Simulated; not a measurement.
# Cs2Dy2Co2Te6, r2SCAN: a self-consistent calculation at fixed positions

Program: an electronic-structure code (development build), plane waves with its own PAW datasets. The cell is a known structure type with other elements put in, at an estimated volume. It was generated, and needn't be a real material.

## Input

Lengths are in Å, energies in eV and positions fractional. Keys for the starting density, mixing and convergence are left out.

```yaml
crystal:
  lattice:
    - [4.359025, 0.0, 0.0]
    - [2.179513, -8.307285, 0.0]
    - [0.0, 0.0, -11.553733]
  atoms:
    - { symbol: Cs, position: [0.74425, 0.5115, 0.75] }
    - { symbol: Cs, position: [0.25575, 0.4885, 0.25] }
    - { symbol: Dy, position: [0.0, 0.0, 0.0] }
    - { symbol: Dy, position: [0.0, 0.0, 0.5] }
    - { symbol: Co, position: [0.46051, 0.07898, 0.75] }
    - { symbol: Co, position: [0.53949, 0.92102, 0.25] }
    - { symbol: Te, position: [0.37729, 0.24542, 0.94335] }
    - { symbol: Te, position: [0.62271, 0.75458, 0.44335] }
    - { symbol: Te, position: [0.62271, 0.75458, 0.05665] }
    - { symbol: Te, position: [0.37729, 0.24542, 0.55665] }
    - { symbol: Te, position: [0.05894, 0.88212, 0.75] }
    - { symbol: Te, position: [0.94106, 0.11788, 0.25] }
kpoints:
  mp_grid: { grid: [4, 2, 2], shift: [0.5, 0.5, 0.5] }
magnetization:
  spin_polarized: false
scf:
  occupations: { method: fermi_dirac }
  lower_state_search: standard
hamiltonian:
  pseudopotentials: { kind: paw }
  xc: r2scan
basis:
  ecutwfc: 500
```

## Result

- Free energy: -84841.2676 eV per cell, -7070.1056 eV per atom (its zero depends on the PAW datasets)
- Energy extrapolated to zero smearing: -84840.8328 eV per cell
- Valence electrons: 188
- k-points at the start of the run: 4
- Spin: not polarised

Electrons near each atom are the smooth valence density's integral over a sphere (radii in Å: Cs 1.40, Dy 1.40, Co 1.39, Te 1.40). The spheres may overlap, only waves up to 11 Å⁻¹ are summed, and the values aren't ionic charges.

| Atom | Electrons |
|---|---|
| Cs 1 | 6.69 |
| Cs 2 | 6.69 |
| Dy 3 | 17.81 |
| Dy 4 | 17.81 |
| Co 5 | 16.30 |
| Co 6 | 16.30 |
| Te 7 | 14.19 |
| Te 8 | 14.19 |
| Te 9 | 14.19 |
| Te 10 | 14.19 |
| Te 11 | 14.17 |
| Te 12 | 14.17 |

Long-wave Fourier components of the smooth valence density, as its integral over the cell times exp(-iG·r), in electrons:

| h k l | d, Å | Re | Im |
|---|---|---|---|
| 0 1 0 | 8.307 | 73.9 | 0.00 |
| 0 1 1 | 6.745 | 14.8 | 0.00 |
| 0 1 -1 | 6.745 | -14.8 | 0.00 |
| 0 0 2 | 5.777 | 4.67 | 0.00 |
| 0 1 2 | 4.743 | -0.67 | 0.00 |
| 0 1 -2 | 4.743 | -0.67 | 0.00 |
| 1 0 0 | 4.216 | -9.82 | 0.00 |
| 1 1 0 | 4.216 | -9.83 | 0.00 |
| 0 2 0 | 4.154 | 10.1 | 0.00 |
| 1 0 1 | 3.961 | 17.3 | 0.00 |
| 1 0 -1 | 3.961 | -17.3 | 0.00 |
| 1 1 1 | 3.961 | -17.3 | 0.00 |
| 1 1 -1 | 3.961 | 17.3 | 0.00 |
| 0 2 1 | 3.909 | 2.85 | 0.00 |

This state isn't known to be the ground state.
